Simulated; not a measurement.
# Cl2Mn2Pb2, PBE0: a self-consistent calculation at fixed positions

Program: an electronic-structure code (development build), plane waves with its own PAW datasets. The cell is a known structure type with other elements put in, at an estimated volume. It was generated, and needn't be a real material.

## Input

Lengths are in Å, energies in eV and positions fractional. Keys for the starting density, mixing and convergence are left out.

```yaml
crystal:
  lattice:
    - [4.563921, 0.0, 0.0]
    - [0.0, 4.563921, 0.0]
    - [0.0, 0.0, 7.632625]
  atoms:
    - { symbol: Cl, position: [0.25, 0.25, 0.7285] }
    - { symbol: Cl, position: [0.75, 0.75, 0.2715] }
    - { symbol: Mn, position: [0.75, 0.25, 0.5] }
    - { symbol: Mn, position: [0.25, 0.75, 0.5] }
    - { symbol: Pb, position: [0.25, 0.25, 0.1678] }
    - { symbol: Pb, position: [0.75, 0.75, 0.8322] }
kpoints:
  mp_grid: { grid: [2, 2, 1], shift: [0, 0, 0] }
magnetization:
  spin_polarized: false
scf:
  occupations: { method: fermi_dirac, width: 0.0204 }
hamiltonian:
  pseudopotentials: { kind: paw }
  xc: pbe0
basis:
  ecutwfc: 420
```

## Result

The hybrid ran on the mesh above. Its free energy and density were then corrected to a 4×4×3 mesh, by adding the change that a PBE run showed between the two meshes.

- Free energy: -33760.7866 eV per cell, -5626.7978 eV per atom (its zero depends on the PAW datasets)
- Valence electrons: 72
- k-points at the start of the run: 3
- Spin: not polarised

Electrons near each atom are the smooth valence density's integral over a sphere (radii in Å: Cl 1.28, Mn 1.40, Pb 1.40). The spheres may overlap, only waves up to 11 Å⁻¹ are summed, and the values aren't ionic charges.

| Atom | Electrons |
|---|---|
| Cl 1 | 6.15 |
| Cl 2 | 6.15 |
| Mn 3 | 13.77 |
| Mn 4 | 13.77 |
| Pb 5 | 11.83 |
| Pb 6 | 11.83 |

Long-wave Fourier components of the smooth valence density, as its integral over the cell times exp(-iG·r), in electrons:

| h k l | d, Å | Re | Im |
|---|---|---|---|
| 0 0 1 | 7.633 | -17.5 | 0.00 |
| 0 1 1 | 3.917 | -7.08 | 0.00 |
| 0 1 -1 | 3.917 | 7.08 | 0.00 |
| 1 0 1 | 3.917 | -7.08 | 0.00 |
| 1 0 -1 | 3.917 | 7.08 | 0.00 |
| 0 0 2 | 3.816 | 5.30 | 0.00 |
| 1 1 0 | 3.227 | -2.33 | 0.00 |
| 1 -1 0 | 3.227 | 2.33 | 0.00 |
| 1 1 1 | 2.972 | -26.9 | 0.00 |
| 1 1 -1 | 2.972 | -26.9 | 0.00 |
| 1 -1 1 | 2.972 | 26.9 | 0.00 |
| 1 -1 -1 | 2.972 | 26.9 | 0.00 |
| 0 1 2 | 2.928 | -14.1 | 0.00 |
| 0 1 -2 | 2.928 | 14.1 | 0.00 |

A later search on this cell and these settings reached a state 308 meV per atom lower, so the state above isn't the ground state.
